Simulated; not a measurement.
# In4Nb10Si2, PBEsol: a self-consistent calculation at fixed positions

Program: an electronic-structure code (development build), plane waves with its own PAW datasets. The cell is a known structure type with other elements put in, then strained and with its atoms displaced. It was generated, and needn't be a real material.

## Input

Lengths are in Å, energies in eV and positions fractional. Keys for the starting density, mixing and convergence are left out.

```yaml
crystal:
  lattice:
    - [0.004333, -0.046805, 5.198194]
    - [5.343932, -5.42814, 2.651554]
    - [5.448867, 5.537407, -2.642665]
  atoms:
    - { symbol: In, position: [0.668467, 0.50506, 0.830646] }
    - { symbol: In, position: [0.139179, 0.186572, 0.498774] }
    - { symbol: In, position: [0.319009, 0.504037, 0.158714] }
    - { symbol: In, position: [0.868849, 0.842917, 0.51141] }
    - { symbol: Nb, position: [0.216558, 0.847082, 0.277033] }
    - { symbol: Nb, position: [0.074464, 0.707076, 0.853228] }
    - { symbol: Nb, position: [0.770587, 0.153995, 0.714431] }
    - { symbol: Nb, position: [0.91538, 0.268816, 0.145514] }
    - { symbol: Nb, position: [0.280428, 0.291769, 0.851053] }
    - { symbol: Nb, position: [0.442071, 0.859679, 0.717857] }
    - { symbol: Nb, position: [0.72041, 0.701617, 0.145949] }
    - { symbol: Nb, position: [0.578023, 0.136443, 0.268022] }
    - { symbol: Nb, position: [0.745334, 0.508889, 0.49822] }
    - { symbol: Nb, position: [0.236452, 0.506758, 0.500277] }
    - { symbol: Si, position: [0.239766, 0.992136, 0.982501] }
    - { symbol: Si, position: [0.755604, 0.011277, 0.006722] }
kpoints:
  mp_grid: { grid: [4, 3, 3], shift: [0.0, 0.0, 0.5] }
magnetization:
  spin_polarized: false
scf:
  occupations: { method: fermi_dirac, width: 0.0503 }
  lower_state_search: "off"
hamiltonian:
  pseudopotentials: { kind: paw }
  xc: pbesol
basis:
  ecutwfc: 420
```

## Result

- Free energy: -68300.9130 eV per cell, -4268.8071 eV per atom (its zero depends on the PAW datasets)
- Energy extrapolated to zero smearing: -68300.8604 eV per cell
- Valence electrons: 190
- k-points at the start of the run: 19
- Spin: not polarised

Electrons near each atom are the smooth valence density's integral over a sphere (radii in Å: In 1.40, Nb 1.40, Si 1.40). The spheres may overlap, only waves up to 11 Å⁻¹ are summed, and the values aren't ionic charges.

| Atom | Electrons |
|---|---|
| In 1 | 11.83 |
| In 2 | 11.82 |
| In 3 | 11.83 |
| In 4 | 11.80 |
| Nb 5 | 11.19 |
| Nb 6 | 11.24 |
| Nb 7 | 11.22 |
| Nb 8 | 11.29 |
| Nb 9 | 11.22 |
| Nb 10 | 11.21 |
| Nb 11 | 11.17 |
| Nb 12 | 11.25 |
| Nb 13 | 11.42 |
| Nb 14 | 11.43 |
| Si 15 | 3.59 |
| Si 16 | 3.72 |

Long-wave Fourier components of the smooth valence density, as its integral over the cell times exp(-iG·r), in electrons:

| h k l | d, Å | Re | Im |
|---|---|---|---|
| 0 0 1 | 7.753 | -8.20 | 1.18 |
| 0 1 0 | 7.598 | -11.8 | 0.37 |
| 0 1 -1 | 5.458 | -5.25 | 0.80 |
| 0 1 1 | 5.396 | -5.13 | -1.31 |
| 1 1 -1 | 4.726 | -0.07 | 3.22 |
| 1 1 0 | 4.686 | 2.85 | 2.21 |
| 1 0 -1 | 4.679 | -4.37 | 1.05 |
| 1 0 0 | 4.661 | 4.00 | 1.16 |
| 0 0 2 | 3.876 | -11.2 | -3.81 |
| 0 2 0 | 3.799 | -10.1 | -3.98 |
| 1 1 -2 | 3.597 | -8.51 | 1.79 |
| 1 2 -1 | 3.568 | 8.62 | -3.44 |
| 1 0 -2 | 3.567 | 9.96 | -2.32 |
| 1 1 1 | 3.545 | 6.73 | -2.18 |

This state isn't known to be the ground state.
